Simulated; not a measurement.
# Se4I4As4, PBE: a self-consistent calculation at fixed positions

Program: an electronic-structure code (development build), plane waves with its own PAW datasets. The cell is a slab in vacuum. It was generated, and needn't be a real material.

## Input

Lengths are in Å, energies in eV and positions fractional. Keys for the starting density, mixing and convergence are left out.

```yaml
crystal:
  lattice:
    - [9.607685, 0.0, 0.0]
    - [0.01757, -4.181625, 0.0]
    - [0.0, 0.0, 26.8581776]
  atoms:
    - { symbol: Se, position: [0.162935, 0.018211, 0.40653465] }
    - { symbol: Se, position: [0.296024, 0.489114, 0.50384707] }
    - { symbol: Se, position: [0.805465, 0.968141, 0.34081458] }
    - { symbol: Se, position: [0.631952, 0.373257, 0.57724157] }
    - { symbol: I, position: [0.877877, 0.410053, 0.46368774] }
    - { symbol: I, position: [0.557269, 0.909198, 0.44618465] }
    - { symbol: I, position: [0.028937, 0.397975, 0.62160936] }
    - { symbol: I, position: [0.365259, 0.908696, 0.63848125] }
    - { symbol: As, position: [0.104926, 0.062513, 0.49211565] }
    - { symbol: As, position: [0.329359, 0.654653, 0.42915637] }
    - { symbol: As, position: [0.814946, 0.701644, 0.58797336] }
    - { symbol: As, position: [0.578678, 0.210266, 0.65918542] }
kpoints:
  mp_grid: { grid: [2, 4, 1], shift: [0.5, 0.5, 0.0] }
magnetization:
  spin_polarized: false
scf:
  occupations: { method: fermi_dirac }
hamiltonian:
  pseudopotentials: { kind: paw }
  xc: pbe
basis:
  ecutwfc: 420
efield:
  axis: 3
  dipole_correction: true
```

## Result

- Free energy: -71348.7321 eV per cell, -5945.7277 eV per atom (its zero depends on the PAW datasets)
- Energy extrapolated to zero smearing: -71348.5723 eV per cell
- Valence electrons: 192
- k-points at the start of the run: 4
- Spin: not polarised

Electrons near each atom are the smooth valence density's integral over a sphere (radii in Å: Se 1.40, I 1.40, As 1.40). The spheres may overlap, only waves up to 11 Å⁻¹ are summed, and the values aren't ionic charges.

| Atom | Electrons |
|---|---|
| Se 1 | 15.10 |
| Se 2 | 15.18 |
| Se 3 | 14.50 |
| Se 4 | 15.11 |
| I 5 | 15.00 |
| I 6 | 15.09 |
| I 7 | 15.08 |
| I 8 | 15.09 |
| As 9 | 13.82 |
| As 10 | 14.43 |
| As 11 | 13.92 |
| As 12 | 13.90 |

Long-wave Fourier components of the smooth valence density, as the integral over the cell of the density times exp(-iG·r), in electrons:

| h k l | d, Å | Re | Im |
|---|---|---|---|
| 0 0 1 | 26.858 | -156 | 13.9 |
| 0 0 2 | 13.429 | 73.6 | -13.7 |
| 1 0 0 | 9.608 | -2.24 | -1.46 |
| 1 0 1 | 9.046 | -3.49 | -7.11 |
| 1 0 -1 | 9.046 | 2.11 | 20.3 |
| 0 0 3 | 8.953 | 2.56 | -4.11 |
| 1 0 2 | 7.814 | 18.9 | -3.12 |
| 1 0 -2 | 7.814 | -6.40 | -29.4 |
| 0 0 4 | 6.715 | -33.8 | 29.9 |
| 1 0 3 | 6.550 | -35.6 | 21.3 |
| 1 0 -3 | 6.550 | 18.8 | 18.7 |
| 1 0 4 | 5.504 | 40.3 | -29.4 |
| 1 0 -4 | 5.504 | -29.9 | 1.09 |
| 0 0 5 | 5.372 | 21.8 | -48.6 |

This state isn't known to be the ground state.
